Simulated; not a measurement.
# SnSb, PBE: a self-consistent calculation at fixed positions

Program: an electronic-structure code (development build), plane waves with its own PAW datasets. The cell matches entry 9008724 of the Crystallography Open Database, at 1.040 times its volume per atom.

## Input

Lengths are in Å, energies in eV and positions fractional. Keys for the starting density, mixing and convergence are left out.

```yaml
crystal:
  lattice:
    - [0.0, 3.105016, 3.105016]
    - [3.105016, 0.0, 3.105016]
    - [3.105016, 3.105016, 0.0]
  atoms:
    - { symbol: Sn, position: [0.0, 0.0, 0.0] }
    - { symbol: Sb, position: [0.5, 0.5, 0.5] }
kpoints:
  mp_grid: { grid: [5, 5, 5], shift: [0.0, 0.0, 0.0] }
magnetization:
  spin_polarized: false
scf:
  occupations: { method: fermi_dirac }
  lower_state_search: "off"
hamiltonian:
  pseudopotentials: { kind: paw }
  xc: pbe
basis:
  ecutwfc: 420
```

## Result

- Free energy: -12508.6935 eV per cell, -6254.3467 eV per atom (its zero depends on the PAW datasets)
- Energy extrapolated to zero smearing: -12508.6746 eV per cell
- Valence electrons: 29
- k-points at the start of the run: 10
- Spin: not polarised

Electrons near each atom are the smooth valence density's integral over a sphere (radii in Å: Sn 1.40, Sb 1.40). The spheres may overlap, only waves up to 11 Å⁻¹ are summed, and the values aren't ionic charges.

| Atom | Electrons |
|---|---|
| Sn 1 | 12.12 |
| Sb 2 | 13.05 |

Long-wave Fourier components of the smooth valence density, as its integral over the cell times exp(-iG·r), in electrons:

| h k l | d, Å | Re | Im |
|---|---|---|---|
| 0 0 1 | 3.585 | -0.82 | 0.00 |
| 0 1 0 | 3.585 | -0.82 | 0.00 |
| 1 0 0 | 3.585 | -0.82 | 0.00 |
| 1 1 1 | 3.585 | -0.82 | 0.00 |
| 0 1 1 | 3.105 | 17.4 | 0.00 |
| 1 0 1 | 3.105 | 17.4 | 0.00 |
| 1 1 0 | 3.105 | 17.4 | 0.00 |
| 0 1 -1 | 2.196 | 12.4 | 0.00 |
| 1 0 -1 | 2.196 | 12.4 | 0.00 |
| 1 1 2 | 2.196 | 12.4 | 0.00 |
| 1 2 1 | 2.196 | 12.4 | 0.00 |
| 1 -1 0 | 2.196 | 12.4 | 0.00 |
| 2 1 1 | 2.196 | 12.4 | 0.00 |
| 0 1 2 | 1.872 | -0.61 | 0.00 |

This state isn't known to be the ground state.
